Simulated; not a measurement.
# Cl2O8Sb2Co4, PBE: a self-consistent calculation at fixed positions

Program: an electronic-structure code (development build), plane waves with its own PAW datasets. The cell is a known structure type with other elements put in, then strained and with its atoms displaced. It was generated, and needn't be a real material.

## Input

Lengths are in Å, energies in eV and positions fractional. Keys for the starting density, mixing and convergence are left out.

```yaml
crystal:
  lattice:
    - [7.062872, -0.009057, -0.007818]
    - [-0.008679, 6.770264, -0.021757]
    - [-0.104565, -0.016145, 5.046314]
  atoms:
    - { symbol: Cl, position: [0.252218, 0.260084, 0.838852] }
    - { symbol: Cl, position: [0.744671, 0.74391, 0.163471] }
    - { symbol: O, position: [0.447339, 0.751968, 0.673228] }
    - { symbol: O, position: [0.555481, 0.256132, 0.326885] }
    - { symbol: Sb, position: [0.236674, 0.749599, 0.499204] }
    - { symbol: Sb, position: [0.760162, 0.243268, 0.497557] }
    - { symbol: O, position: [0.064468, 0.741906, 0.731817] }
    - { symbol: O, position: [0.944921, 0.245943, 0.233083] }
    - { symbol: O, position: [0.187718, 0.55666, 0.319507] }
    - { symbol: O, position: [0.806642, 0.040142, 0.708877] }
    - { symbol: O, position: [0.798611, 0.461909, 0.711729] }
    - { symbol: O, position: [0.190849, 0.953358, 0.30762] }
    - { symbol: Co, position: [0.005869, 0.993765, 0.005128] }
    - { symbol: Co, position: [0.976724, 0.498674, 0.018067] }
    - { symbol: Co, position: [0.276794, 0.259549, 0.351451] }
    - { symbol: Co, position: [0.72536, 0.741419, 0.658324] }
kpoints:
  mp_grid: { grid: [3, 3, 4], shift: [0.5, 0.5, 0.5] }
magnetization:
  spin_polarized: false
scf:
  occupations: { method: fermi_dirac }
  lower_state_search: "off"
hamiltonian:
  pseudopotentials: { kind: paw }
  xc: pbe
basis:
  ecutwfc: 420
```

## Result

- Free energy: -40155.9236 eV per cell, -2509.7452 eV per atom (its zero depends on the PAW datasets)
- Energy extrapolated to zero smearing: -40155.6185 eV per cell
- Valence electrons: 160
- k-points at the start of the run: 18
- Spin: not polarised

Electrons near each atom are the smooth valence density's integral over a sphere (radii in Å: Cl 1.28, O 0.95, Sb 1.40, Co 1.39). The spheres may overlap, only waves up to 11 Å⁻¹ are summed, and the values aren't ionic charges.

| Atom | Electrons |
|---|---|
| Cl 1 | 6.17 |
| Cl 2 | 6.19 |
| O 3 | 5.84 |
| O 4 | 5.88 |
| Sb 5 | 16.22 |
| Sb 6 | 14.97 |
| O 7 | 5.84 |
| O 8 | 5.70 |
| O 9 | 6.00 |
| O 10 | 5.80 |
| O 11 | 5.77 |
| O 12 | 5.87 |
| Co 13 | 16.38 |
| Co 14 | 16.41 |
| Co 15 | 16.32 |
| Co 16 | 16.48 |

Long-wave Fourier components of the smooth valence density, as its integral over the cell times exp(-iG·r), in electrons:

| h k l | d, Å | Re | Im |
|---|---|---|---|
| 1 0 0 | 7.061 | 35.8 | 1.69 |
| 0 1 0 | 6.770 | -2.12 | 1.42 |
| 0 0 1 | 5.046 | -17.1 | -1.36 |
| 1 -1 0 | 4.894 | 4.07 | -3.24 |
| 1 1 0 | 4.880 | -2.75 | -1.06 |
| 1 0 -1 | 4.149 | 57.0 | 6.23 |
| 1 0 1 | 4.064 | 5.09 | 1.53 |
| 0 1 -1 | 4.059 | 29.7 | -1.44 |
| 0 1 1 | 4.034 | -28.4 | -0.11 |
| 1 1 -1 | 3.543 | -16.8 | -4.24 |
| 1 -1 -1 | 3.531 | 16.1 | -3.54 |
| 2 0 0 | 3.531 | -26.9 | 1.30 |
| 1 -1 1 | 3.495 | 7.84 | -0.23 |
| 1 1 1 | 3.474 | -6.84 | -4.66 |

This state isn't known to be the ground state.
